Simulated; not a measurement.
# Pt2Sn2Ca2, PBEsol: a self-consistent calculation at fixed positions

Program: an electronic-structure code (development build), plane waves with its own PAW datasets. The cell is a known structure type with other elements put in, at an estimated volume. It was generated, and needn't be a real material.

## Input

Lengths are in Å, energies in eV and positions fractional. Keys for the starting density, mixing and convergence are left out.

```yaml
crystal:
  lattice:
    - [-2.216393, 3.494243, 3.826793]
    - [4.432786, 0.0, 0.0]
    - [2.216393, 3.494243, -3.826793]
  atoms:
    - { symbol: Pt, position: [0.89909, 0.68259, 0.53391] }
    - { symbol: Pt, position: [0.46609, 0.68259, 0.10091] }
    - { symbol: Sn, position: [0.3206, 0.013, 0.2946] }
    - { symbol: Sn, position: [0.7054, 0.013, 0.6794] }
    - { symbol: Ca, position: [0.3058, 0.3058, 0.6942] }
    - { symbol: Ca, position: [0.8876, 0.3876, 0.1124] }
kpoints:
  mp_grid: { grid: [4, 5, 4], shift: [0.0, 0.5, 0.0] }
magnetization:
  spin_polarized: false
scf:
  occupations: { method: cold, width: 0.0798 }
  lower_state_search: "off"
hamiltonian:
  pseudopotentials: { kind: paw }
  xc: pbesol
basis:
  ecutwfc: 420
```

## Result

- Free energy: -40259.1258 eV per cell, -6709.8543 eV per atom (its zero depends on the PAW datasets)
- Energy extrapolated to zero smearing: -40259.1255 eV per cell
- Valence electrons: 84
- k-points at the start of the run: 27
- Spin: not polarised

Electrons near each atom are the smooth valence density's integral over a sphere (radii in Å: Pt 1.40, Sn 1.40, Ca 1.40). The spheres may overlap, only waves up to 11 Å⁻¹ are summed, and the values aren't ionic charges.

| Atom | Electrons |
|---|---|
| Pt 1 | 17.17 |
| Pt 2 | 17.17 |
| Sn 3 | 12.70 |
| Sn 4 | 12.70 |
| Ca 5 | 8.65 |
| Ca 6 | 8.60 |

Long-wave Fourier components of the smooth valence density, as its integral over the cell times exp(-iG·r), in electrons:

| h k l | d, Å | Re | Im |
|---|---|---|---|
| 0 0 1 | 5.161 | -7.33 | -4.08 |
| 1 0 0 | 5.161 | -7.33 | 4.08 |
| 0 1 0 | 3.836 | 1.25 | 11.7 |
| 1 -1 -1 | 3.836 | 1.25 | 11.7 |
| 1 0 -1 | 3.827 | -2.21 | -11.8 |
| 0 1 1 | 3.743 | -1.49 | 0.00 |
| 1 -1 0 | 3.743 | -1.49 | 0.00 |
| 1 0 1 | 3.494 | -23.7 | 0.00 |
| 0 1 -1 | 2.676 | -12.5 | -3.88 |
| 1 1 0 | 2.676 | -12.5 | -3.88 |
| 1 -1 -2 | 2.676 | -12.5 | -3.87 |
| 2 -1 -1 | 2.676 | -12.5 | -3.87 |
| 0 1 2 | 2.583 | -9.01 | 22.3 |
| 1 1 1 | 2.583 | -9.01 | -22.3 |

This state isn't known to be the ground state.
